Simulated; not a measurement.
# Fe2C2O6, PBE +U: a self-consistent calculation at fixed positions

Program: an electronic-structure code (development build), plane waves with its own PAW datasets. The cell matches entry 9015828 of the Crystallography Open Database, at 1.029 times its volume per atom.

## Input

Lengths are in Å, energies in eV and positions fractional. Keys for the starting density, mixing and convergence are left out.

```yaml
crystal:
  lattice:
    - [2.28079777, 1.31681491, 4.52895358]
    - [-2.28079777, 1.31681491, 4.52895358]
    - [0.0, -2.63363991, 4.52895358]
  atoms:
    - { symbol: Fe, position: [0.0, 0.0, 0.0], spin: 4.0 }
    - { symbol: Fe, position: [0.5, 0.5, 0.5], spin: 4.0 }
    - { symbol: C, position: [0.25, 0.25, 0.25] }
    - { symbol: C, position: [0.75, 0.75, 0.75] }
    - { symbol: O, position: [0.528, 0.972, 0.25] }
    - { symbol: O, position: [0.25, 0.528, 0.972] }
    - { symbol: O, position: [0.972, 0.25, 0.528] }
    - { symbol: O, position: [0.472, 0.028, 0.75] }
    - { symbol: O, position: [0.75, 0.472, 0.028] }
    - { symbol: O, position: [0.028, 0.75, 0.472] }
kpoints:
  mp_grid: { grid: [5, 5, 5], shift: [0.0, 0.0, 0.0] }
magnetization:
  spin_polarized: true
scf:
  occupations: { method: tetrahedron }
  lower_state_search: full
hamiltonian:
  pseudopotentials: { kind: paw }
  xc: pbe
  hubbard:
    projectors: atomic
    sites:
      - { species: Fe, l: d, u_eff: 6.75 }
      - { species: O, l: p, u_eff: 6.31 }
basis:
  ecutwfc: 420
```

## Result

- Free energy: -12851.9577 eV per cell, -1285.1958 eV per atom (its zero depends on the PAW datasets)
- Valence electrons: 76
- k-points at the start of the run: 63 (the crystal's symmetry wasn't imposed)
- Spin: collinear
- Total spin moment of the cell: about 0.0 μB

Electrons near each atom are the smooth valence density's integral over a sphere (radii in Å: Fe 1.40, C 1.06, O 0.95). The spheres may overlap, only waves up to 11 Å⁻¹ are summed, and the values aren't ionic charges. The spin moments are the program's own, from other spheres that don't overlap.

| Atom | Electrons | Spin moment, μB |
|---|---|---|
| Fe 1 | 15.91 | -3.44 |
| Fe 2 | 15.91 | 3.44 |
| C 3 | 6.12 | 0.00 |
| C 4 | 6.12 | 0.00 |
| O 5 | 6.14 | 0.00 |
| O 6 | 6.14 | 0.00 |
| O 7 | 6.14 | 0.00 |
| O 8 | 6.14 | 0.00 |
| O 9 | 6.14 | 0.00 |
| O 10 | 6.14 | 0.00 |

Long-wave Fourier components of the smooth valence density, as its integral over the cell times exp(-iG·r), in electrons:

| h k l | d, Å | Re | Im |
|---|---|---|---|
| 0 1 0 | 3.793 | 0.04 | 0.00 |
| 0 0 1 | 3.793 | -0.04 | 0.00 |
| 1 0 1 | 3.415 | 13.4 | 0.00 |
| 0 1 1 | 3.415 | 13.4 | 0.00 |
| 1 1 0 | 3.415 | 13.4 | 0.00 |
| 1 1 2 | 2.576 | 29.2 | 0.00 |
| 2 1 1 | 2.576 | 29.2 | 0.00 |
| 1 2 1 | 2.576 | 29.2 | 0.00 |
| 1 -1 0 | 2.281 | 12.1 | 0.00 |
| 1 0 -1 | 2.281 | 12.1 | 0.00 |
| 0 1 -1 | 2.281 | 12.1 | 0.00 |
| 2 2 2 | 2.264 | -5.33 | 0.00 |
| 2 1 2 | 2.239 | -0.20 | 0.00 |
| 2 2 1 | 2.239 | 0.20 | 0.00 |

This state isn't known to be the ground state.
